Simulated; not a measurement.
# Sr2F12Rb2, r2SCAN: a self-consistent calculation at fixed positions

Program: an electronic-structure code (development build), plane waves with its own PAW datasets. The cell is a known structure type with other elements put in, at an estimated volume. It was generated, and needn't be a real material.

## Input

Lengths are in Å, energies in eV and positions fractional. Keys for the starting density, mixing and convergence are left out.

```yaml
crystal:
  lattice:
    - [5.356691, 0.0, 0.0]
    - [0.0, 5.356691, 0.0]
    - [0.0, 0.0, 9.212274]
  atoms:
    - { symbol: Sr, position: [0.0, 0.0, 0.0] }
    - { symbol: Sr, position: [0.0, 0.0, 0.5] }
    - { symbol: F, position: [0.196, 0.196, 0.25] }
    - { symbol: F, position: [0.804, 0.196, 0.75] }
    - { symbol: F, position: [0.804, 0.804, 0.25] }
    - { symbol: F, position: [0.196, 0.804, 0.75] }
    - { symbol: F, position: [0.804, 0.804, 0.75] }
    - { symbol: F, position: [0.196, 0.804, 0.25] }
    - { symbol: F, position: [0.196, 0.196, 0.75] }
    - { symbol: F, position: [0.804, 0.196, 0.25] }
    - { symbol: F, position: [0.0, 0.5, 0.5] }
    - { symbol: F, position: [0.5, 0.0, 0.0] }
    - { symbol: F, position: [0.5, 0.5, 0.0] }
    - { symbol: F, position: [0.5, 0.5, 0.5] }
    - { symbol: Rb, position: [0.5, 0.5, 0.25] }
    - { symbol: Rb, position: [0.5, 0.5, 0.75] }
kpoints:
  mp_grid: { grid: [4, 4, 2], shift: [0.5, 0.5, 0.0] }
magnetization:
  spin_polarized: false
scf:
  occupations: { method: fermi_dirac }
  lower_state_search: "off"
hamiltonian:
  pseudopotentials: { kind: paw }
  xc: r2scan
basis:
  ecutwfc: 500
```

## Result

- Free energy: -23375.8722 eV per cell, -1460.9920 eV per atom (its zero depends on the PAW datasets)
- Energy extrapolated to zero smearing: -23375.5338 eV per cell
- Valence electrons: 122
- k-points at the start of the run: 6
- Spin: not polarised

Electrons near each atom are the smooth valence density's integral over a sphere (radii in Å: Sr 1.40, F 0.96, Rb 1.40). The spheres may overlap, only waves up to 11 Å⁻¹ are summed, and the values aren't ionic charges.

| Atom | Electrons |
|---|---|
| Sr 1 | 7.88 |
| Sr 2 | 7.88 |
| F 3 | 6.56 |
| F 4 | 6.56 |
| F 5 | 6.56 |
| F 6 | 6.56 |
| F 7 | 6.56 |
| F 8 | 6.56 |
| F 9 | 6.56 |
| F 10 | 6.56 |
| F 11 | 6.57 |
| F 12 | 6.57 |
| F 13 | 6.58 |
| F 14 | 6.58 |
| Rb 15 | 7.65 |
| Rb 16 | 7.65 |

Long-wave Fourier components of the smooth valence density, as its integral over the cell times exp(-iG·r), in electrons:

| h k l | d, Å | Re | Im |
|---|---|---|---|
| 0 1 0 | 5.357 | 5.20 | 0.00 |
| 1 0 0 | 5.357 | 5.20 | 0.00 |
| 0 1 1 | 4.631 | 13.1 | 0.00 |
| 0 1 -1 | 4.631 | 13.1 | 0.00 |
| 1 0 1 | 4.631 | -13.1 | 0.00 |
| 1 0 -1 | 4.631 | -13.1 | 0.00 |
| 0 0 2 | 4.606 | -24.4 | 0.00 |
| 1 1 0 | 3.788 | 27.5 | 0.00 |
| 1 -1 0 | 3.788 | 27.5 | 0.00 |
| 0 1 2 | 3.493 | -6.56 | 0.00 |
| 0 1 -2 | 3.493 | -6.56 | 0.00 |
| 1 0 2 | 3.493 | -6.56 | 0.00 |
| 1 0 -2 | 3.493 | -6.56 | 0.00 |
| 1 1 2 | 2.926 | -3.66 | 0.00 |

This state isn't known to be the ground state.
